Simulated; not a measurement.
# Ag6Se4Rb2, PBE: a self-consistent calculation at fixed positions

Program: an electronic-structure code (development build), plane waves with its own PAW datasets. The cell matches entry 1510035 of the Crystallography Open Database, at 1.039 times its volume per atom.

## Input

Lengths are in Å, energies in eV and positions fractional. Keys for the starting density, mixing and convergence are left out.

```yaml
crystal:
  lattice:
    - [0.0, 4.463485, 0.0]
    - [8.433729, -2.231743, 0.0]
    - [3.635963, 0.0, -8.197286]
  atoms:
    - { symbol: Ag, position: [0.0568, 0.1136, 0.601] }
    - { symbol: Ag, position: [0.9432, 0.8864, 0.399] }
    - { symbol: Se, position: [0.5192, 0.0384, 0.7801] }
    - { symbol: Se, position: [0.4808, 0.9616, 0.2199] }
    - { symbol: Ag, position: [0.5922, 0.1844, 0.3559] }
    - { symbol: Ag, position: [0.4078, 0.8156, 0.6441] }
    - { symbol: Ag, position: [0.6891, 0.3782, 0.5587] }
    - { symbol: Ag, position: [0.3109, 0.6218, 0.4413] }
    - { symbol: Se, position: [0.1993, 0.3986, 0.3029] }
    - { symbol: Se, position: [0.8007, 0.6014, 0.6971] }
    - { symbol: Rb, position: [0.1358, 0.2716, 0.9531] }
    - { symbol: Rb, position: [0.8642, 0.7284, 0.0469] }
kpoints:
  mp_grid: { grid: [4, 3, 3], shift: [0.5, 0.0, 0.0] }
magnetization:
  spin_polarized: false
scf:
  occupations: { method: fermi_dirac }
  lower_state_search: "off"
hamiltonian:
  pseudopotentials: { kind: paw }
  xc: pbe
basis:
  ecutwfc: 420
```

## Result

- Free energy: -73959.4738 eV per cell, -6163.2895 eV per atom (its zero depends on the PAW datasets)
- Energy extrapolated to zero smearing: -73959.4701 eV per cell
- Valence electrons: 196
- k-points at the start of the run: 18
- Spin: not polarised

Electrons near each atom are the smooth valence density's integral over a sphere (radii in Å: Ag 1.40, Se 1.40, Rb 1.40). The spheres may overlap, only waves up to 11 Å⁻¹ are summed, and the values aren't ionic charges.

| Atom | Electrons |
|---|---|
| Ag 1 | 18.03 |
| Ag 2 | 18.03 |
| Se 3 | 15.01 |
| Se 4 | 15.01 |
| Ag 5 | 18.01 |
| Ag 6 | 18.01 |
| Ag 7 | 18.02 |
| Ag 8 | 18.02 |
| Se 9 | 14.95 |
| Se 10 | 14.95 |
| Rb 11 | 7.46 |
| Rb 12 | 7.46 |

Long-wave Fourier components of the smooth valence density, as its integral over the cell times exp(-iG·r), in electrons:

| h k l | d, Å | Re | Im |
|---|---|---|---|
| 0 0 1 | 8.197 | -73.3 | 0.00 |
| 0 1 0 | 7.709 | 18.4 | 0.00 |
| 0 1 1 | 7.279 | -3.43 | 0.00 |
| 0 1 -1 | 4.738 | 12.6 | 0.00 |
| 0 1 2 | 4.442 | -8.61 | 0.00 |
| 1 -1 0 | 4.287 | -18.5 | 0.00 |
| 1 0 0 | 4.287 | -18.5 | 0.00 |
| 0 2 1 | 4.206 | 23.0 | 0.00 |
| 0 0 2 | 4.099 | -10.7 | 0.00 |
| 1 0 1 | 3.988 | -11.4 | 0.00 |
| 1 -1 -1 | 3.988 | -11.4 | 0.00 |
| 0 2 0 | 3.855 | 4.60 | 0.00 |
| 0 2 2 | 3.639 | -26.4 | 0.00 |
| 1 -1 1 | 3.635 | 16.4 | 0.00 |

This state isn't known to be the ground state.
